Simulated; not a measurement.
# Yb3Li3K3, r2SCAN +U: a self-consistent calculation at fixed positions

Program: an electronic-structure code (development build), plane waves with its own PAW datasets. The cell is a known structure type with other elements put in, at an estimated volume. It was generated, and needn't be a real material.

## Input

Lengths are in Å, energies in eV and positions fractional. Keys for the starting density, mixing and convergence are left out.

```yaml
crystal:
  lattice:
    - [2.52670443, 4.37637803, 0.0]
    - [-2.52670443, 4.37637803, 0.0]
    - [0.0, 0.0, 11.22169212]
  atoms:
    - { symbol: Yb, position: [0.0, 0.0, 0.3334] }
    - { symbol: Yb, position: [0.0, 0.0, 0.6666] }
    - { symbol: Yb, position: [0.0, 0.0, 0.0] }
    - { symbol: Li, position: [0.3333, 0.3334, 0.196] }
    - { symbol: Li, position: [0.3334, 0.3333, 0.804] }
    - { symbol: Li, position: [0.6667, 0.6666, 0.5] }
    - { symbol: K, position: [0.6667, 0.6666, 0.1544] }
    - { symbol: K, position: [0.6666, 0.6667, 0.8456] }
    - { symbol: K, position: [0.3333, 0.3334, 0.5] }
kpoints:
  mp_grid: { grid: [4, 4, 2], shift: [0.0, 0.0, 0.5] }
magnetization:
  spin_polarized: true
scf:
  occupations: { method: fermi_dirac, width: 0.0949 }
hamiltonian:
  pseudopotentials: { kind: paw }
  xc: r2scan
  hubbard:
    projectors: all-electron-ortho-atomic
    sites: [{ species: Yb, l: f, u_eff: 2.66 }]
basis:
  ecutwfc: 500
```

## Result

- Free energy: -46654.0853 eV per cell, -5183.7873 eV per atom (its zero depends on the PAW datasets)
- Energy extrapolated to zero smearing: -46653.9892 eV per cell
- Valence electrons: 108
- k-points at the start of the run: 16
- Spin: collinear
- Total spin moment of the cell: about 0.1 μB

Electrons near each atom are the smooth valence density's integral over a sphere (radii in Å: Yb 1.40, Li 1.40, K 1.40). The spheres may overlap, only waves up to 11 Å⁻¹ are summed, and the values aren't ionic charges. The spin moments are the program's own, from other spheres that don't overlap.

| Atom | Electrons | Spin moment, μB |
|---|---|---|
| Yb 1 | 22.07 | 0.03 |
| Yb 2 | 22.07 | 0.03 |
| Yb 3 | 22.07 | -0.03 |
| Li 4 | 2.62 | 0.00 |
| Li 5 | 2.62 | 0.00 |
| Li 6 | 2.60 | 0.02 |
| K 7 | 7.96 | -0.01 |
| K 8 | 7.96 | -0.01 |
| K 9 | 7.96 | 0.02 |

Long-wave Fourier components of the smooth valence density, as its integral over the cell times exp(-iG·r), in electrons:

| h k l | d, Å | Re | Im |
|---|---|---|---|
| 0 0 1 | 11.222 | 0.11 | 0.00 |
| 0 0 2 | 5.611 | 0.57 | 0.00 |
| 0 1 0 | 4.376 | 45.5 | 3.56 |
| 1 0 0 | 4.376 | 45.5 | 3.56 |
| 1 1 0 | 4.376 | 45.6 | -3.56 |
| 0 1 1 | 4.077 | -0.03 | 8.24 |
| 0 1 -1 | 4.077 | -0.03 | 8.23 |
| 1 0 1 | 4.077 | -0.03 | 8.23 |
| 1 0 -1 | 4.077 | -0.04 | 8.24 |
| 1 1 1 | 4.077 | -0.03 | -8.24 |
| 1 1 -1 | 4.077 | -0.03 | -8.24 |
| 0 0 3 | 3.741 | 32.2 | 0.00 |
| 0 1 2 | 3.451 | -0.21 | -4.06 |
| 0 1 -2 | 3.451 | -0.20 | -4.07 |

This state isn't known to be the ground state.
